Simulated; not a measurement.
# Sc3RuS4, r2SCAN: a self-consistent calculation at fixed positions

Program: an electronic-structure code (development build), plane waves with its own PAW datasets. The cell is a known structure type with other elements put in, then strained and with its atoms displaced. It was generated, and needn't be a real material.

## Input

Lengths are in Å, energies in eV and positions fractional. Keys for the starting density, mixing and convergence are left out.

```yaml
crystal:
  lattice:
    - [0.025393, 5.076506, -0.056278]
    - [3.814134, 0.018729, 0.003559]
    - [1.913107, 2.625248, -7.126695]
  atoms:
    - { symbol: Sc, position: [0.482463, 0.020346, 0.013478] }
    - { symbol: Sc, position: [0.186265, 0.225737, 0.617038] }
    - { symbol: Sc, position: [0.810623, 0.778683, 0.377887] }
    - { symbol: Ru, position: [0.023061, 0.499952, 0.993427] }
    - { symbol: S, position: [0.532324, 0.358978, 0.260671] }
    - { symbol: S, position: [0.216286, 0.395078, 0.269715] }
    - { symbol: S, position: [0.449769, 0.629945, 0.735303] }
    - { symbol: S, position: [0.762574, 0.628412, 0.755563] }
kpoints:
  mp_grid: { grid: [4, 5, 3], shift: [0.0, 0.0, 0.5] }
magnetization:
  spin_polarized: false
scf:
  occupations: { method: fermi_dirac }
  lower_state_search: "off"
hamiltonian:
  pseudopotentials: { kind: paw }
  xc: r2scan
basis:
  ecutwfc: 500
```

## Result

- Free energy: -15933.6083 eV per cell, -1991.7010 eV per atom (its zero depends on the PAW datasets)
- Energy extrapolated to zero smearing: -15933.5212 eV per cell
- Valence electrons: 73
- k-points at the start of the run: 31
- Spin: not polarised

Electrons near each atom are the smooth valence density's integral over a sphere (radii in Å: Sc 1.40, Ru 1.40, S 1.32). The spheres may overlap, only waves up to 11 Å⁻¹ are summed, and the values aren't ionic charges.

| Atom | Electrons |
|---|---|
| Sc 1 | 9.57 |
| Sc 2 | 9.60 |
| Sc 3 | 9.58 |
| Ru 4 | 15.15 |
| S 5 | 6.56 |
| S 6 | 6.58 |
| S 7 | 6.48 |
| S 8 | 6.37 |

Long-wave Fourier components of the smooth valence density, as its integral over the cell times exp(-iG·r), in electrons:

| h k l | d, Å | Re | Im |
|---|---|---|---|
| 0 0 1 | 7.099 | 8.76 | -0.41 |
| 1 0 1 | 4.813 | 4.89 | -1.14 |
| 1 0 0 | 4.746 | 3.97 | -3.19 |
| 0 1 0 | 3.685 | -11.2 | -0.80 |
| 0 1 1 | 3.682 | -4.94 | -1.60 |
| 0 0 2 | 3.550 | 6.22 | 0.63 |
| 1 0 2 | 3.500 | -3.18 | -0.27 |
| 1 0 -1 | 3.424 | -3.72 | -2.45 |
| 1 1 1 | 3.064 | 2.71 | 1.82 |
| 1 -1 0 | 3.035 | 1.89 | 0.67 |
| 0 1 -1 | 2.973 | -5.58 | 0.54 |
| 0 1 2 | 2.967 | -7.86 | -3.62 |
| 1 1 2 | 2.825 | -22.9 | 0.44 |
| 1 -1 1 | 2.805 | -25.7 | -0.31 |

This state isn't known to be the ground state.
